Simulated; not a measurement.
# CH3, r2SCAN: a self-consistent calculation at fixed positions

Program: an electronic-structure code (development build), plane waves with its own PAW datasets. The system is an isolated atom, molecule or cluster in a periodic box.

## Input

Lengths are in Å, energies in eV and positions fractional. Keys for the starting density, mixing and convergence are left out.

```yaml
crystal:
  lattice:
    - [8.551811, 0.0, 0.0]
    - [0.0, 9.596298, 0.0]
    - [0.0, 0.0, 9.62099]
  atoms:
    - { symbol: C, position: [0.459898135, 0.502276488, 0.47007032], spin: 1.0 }
    - { symbol: H, position: [0.456902672, 0.525373781, 0.584807685] }
    - { symbol: H, position: [0.543097328, 0.412184759, 0.45440935] }
    - { symbol: H, position: [0.484865781, 0.587815241, 0.415192315] }
kpoints:
  mp_grid: { grid: [1, 1, 1], shift: [0.0, 0.0, 0.0] }
magnetization:
  spin_polarized: true
scf:
  occupations: { method: methfessel_paxton, width: 0.1825 }
hamiltonian:
  pseudopotentials: { kind: paw }
  xc: r2scan
basis:
  ecutwfc: 500
```

## Result

- Free energy: -297.9494 eV per cell, -74.4873 eV per atom (its zero depends on the PAW datasets)
- Energy extrapolated to zero smearing: -297.9494 eV per cell
- Valence electrons: 7
- k-points at the start of the run: 1
- Spin: collinear
- Total spin moment of the cell: about 1.0 μB

Electrons near each atom are the smooth valence density's integral over a sphere (radii in Å: C 1.06, H 0.66). The spheres may overlap, only waves up to 11 Å⁻¹ are summed, and the values aren't ionic charges. The spin moments are the program's own, from other spheres that don't overlap.

| Atom | Electrons | Spin moment, μB |
|---|---|---|
| C 1 | 4.21 | 0.15 |
| H 2 | 0.83 | 0.00 |
| H 3 | 0.82 | 0.00 |
| H 4 | 1.00 | 0.00 |

Long-wave Fourier components of the smooth valence density, as its integral over the cell times exp(-iG·r), in electrons:

| h k l | d, Å | Re | Im |
|---|---|---|---|
| 0 0 1 | 9.621 | -6.30 | -0.99 |
| 0 1 0 | 9.596 | -6.38 | 0.18 |
| 1 0 0 | 8.552 | -6.35 | -1.08 |
| 0 1 1 | 6.794 | 5.79 | 0.73 |
| 0 1 -1 | 6.794 | 5.72 | -0.97 |
| 1 0 1 | 6.392 | 5.68 | 1.88 |
| 1 0 -1 | 6.392 | 5.77 | 0.06 |
| 1 1 0 | 6.385 | 5.99 | 0.85 |
| 1 -1 0 | 6.385 | 5.60 | 1.21 |
| 1 1 1 | 5.320 | -5.41 | -1.62 |
| 1 1 -1 | 5.320 | -5.41 | 0.01 |
| 1 -1 1 | 5.320 | -4.98 | -1.80 |
| 1 -1 -1 | 5.320 | -5.13 | -0.30 |
| 0 0 2 | 4.811 | 4.57 | 1.64 |

This state isn't known to be the ground state.
